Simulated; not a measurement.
# BaS2Cu2, PBE: a self-consistent calculation at fixed positions

Program: an electronic-structure code (development build), plane waves with its own PAW datasets. The cell is a known structure type with other elements put in, then strained and with its atoms displaced. It was generated, and needn't be a real material.

## Input

Lengths are in Å, energies in eV and positions fractional. Keys for the starting density, mixing and convergence are left out.

```yaml
crystal:
  lattice:
    - [0.053375, 3.737052, -0.069418]
    - [3.797614, 0.053375, 0.025992]
    - [1.883079, 2.008495, -6.523427]
  atoms:
    - { symbol: Ba, position: [0.053439, 0.989731, 0.012865] }
    - { symbol: S, position: [0.331437, 0.363869, 0.280282] }
    - { symbol: S, position: [0.554696, 0.635564, 0.694265] }
    - { symbol: Cu, position: [0.709424, 0.207707, 0.519804] }
    - { symbol: Cu, position: [0.214544, 0.724981, 0.511002] }
kpoints:
  mp_grid: { grid: [5, 5, 3], shift: [0.5, 0.0, 0.5] }
magnetization:
  spin_polarized: false
scf:
  occupations: { method: fermi_dirac, width: 0.0228 }
  lower_state_search: "off"
hamiltonian:
  pseudopotentials: { kind: paw }
  xc: pbe
basis:
  ecutwfc: 420
```

## Result

- Free energy: -21007.9533 eV per cell, -4201.5907 eV per atom (its zero depends on the PAW datasets)
- Energy extrapolated to zero smearing: -21007.9533 eV per cell
- Valence electrons: 60
- k-points at the start of the run: 38
- Spin: not polarised

Electrons near each atom are the smooth valence density's integral over a sphere (radii in Å: Ba 1.40, S 1.32, Cu 1.40). The spheres may overlap, only waves up to 11 Å⁻¹ are summed, and the values aren't ionic charges.

| Atom | Electrons |
|---|---|
| Ba 1 | 7.43 |
| S 2 | 5.51 |
| S 3 | 5.80 |
| Cu 4 | 18.98 |
| Cu 5 | 19.09 |

Long-wave Fourier components of the smooth valence density, as its integral over the cell times exp(-iG·r), in electrons:

| h k l | d, Å | Re | Im |
|---|---|---|---|
| 0 0 1 | 6.498 | -30.5 | 2.59 |
| 0 1 0 | 3.658 | 1.65 | 0.64 |
| 0 1 1 | 3.630 | -0.11 | -0.47 |
| 1 0 1 | 3.624 | 1.21 | -3.20 |
| 1 0 0 | 3.555 | -1.15 | -3.50 |
| 0 0 2 | 3.249 | 28.1 | -7.32 |
| 1 0 2 | 2.881 | 8.08 | 0.93 |
| 0 1 -1 | 2.875 | 5.22 | -0.61 |
| 0 1 2 | 2.835 | 7.44 | 0.43 |
| 1 0 -1 | 2.779 | 7.58 | 0.66 |
| 1 1 1 | 2.701 | -19.6 | -8.72 |
| 1 -1 0 | 2.625 | -21.1 | -0.28 |
| 1 1 2 | 2.509 | 26.2 | 4.86 |
| 1 1 0 | 2.480 | 26.0 | 10.9 |

This state isn't known to be the ground state.
